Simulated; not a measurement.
# Y2Tl2, r2SCAN: a self-consistent calculation at fixed positions

Program: an electronic-structure code (development build), plane waves with its own PAW datasets. The cell is disordered. It was generated, and needn't be a real material.

## Input

Lengths are in Å, energies in eV and positions fractional. Keys for the starting density, mixing and convergence are left out.

```yaml
crystal:
  lattice:
    - [4.586816, -0.740831, 0.216883]
    - [0.919756, 5.951089, 0.82527]
    - [-0.347623, -0.146916, 4.103453]
  atoms:
    - { symbol: "Y", position: [0.238826, 0.283575, 0.896812] }
    - { symbol: "Y", position: [0.287985, 0.787514, 0.419189] }
    - { symbol: Tl, position: [0.742822, 0.942489, 0.915135] }
    - { symbol: Tl, position: [0.741391, 0.365486, 0.382607] }
kpoints:
  mp_grid: { grid: [4, 3, 5], shift: [0.0, 0.0, 0.5] }
magnetization:
  spin_polarized: false
scf:
  occupations: { method: fermi_dirac, width: 0.0199 }
  lower_state_search: "off"
hamiltonian:
  pseudopotentials: { kind: paw }
  xc: r2scan
basis:
  ecutwfc: 500
```

## Result

- Free energy: -30637.5158 eV per cell, -7659.3789 eV per atom (its zero depends on the PAW datasets)
- Energy extrapolated to zero smearing: -30637.5142 eV per cell
- Valence electrons: 48
- k-points at the start of the run: 31
- Spin: not polarised

Electrons near each atom are the smooth valence density's integral over a sphere (radii in Å: Y 1.40, Tl 1.40). The spheres may overlap, only waves up to 11 Å⁻¹ are summed, and the values aren't ionic charges.

| Atom | Electrons |
|---|---|
| Y 1 | 8.84 |
| Y 2 | 8.76 |
| Tl 3 | 11.46 |
| Tl 4 | 11.43 |

Long-wave Fourier components of the smooth valence density, as its integral over the cell times exp(-iG·r), in electrons:

| h k l | d, Å | Re | Im |
|---|---|---|---|
| 0 1 0 | 6.055 | 3.21 | -4.42 |
| 1 0 0 | 4.649 | -2.25 | 4.56 |
| 0 0 1 | 4.103 | 0.65 | -0.65 |
| 1 1 0 | 3.692 | 2.61 | 0.39 |
| 1 -1 0 | 3.683 | -3.55 | 3.81 |
| 0 1 1 | 3.544 | 9.34 | 3.14 |
| 0 1 -1 | 3.266 | 7.01 | -8.35 |
| 1 0 -1 | 3.125 | -0.45 | 0.25 |
| 1 0 1 | 3.030 | 3.14 | 2.05 |
| 0 2 0 | 3.027 | -5.00 | 16.2 |
| 1 -1 -1 | 2.854 | 20.2 | 0.34 |
| 1 1 1 | 2.784 | -20.2 | 0.72 |
| 1 1 -1 | 2.706 | -6.05 | 19.0 |
| 1 -1 1 | 2.640 | 5.67 | 17.2 |

This state isn't known to be the ground state.
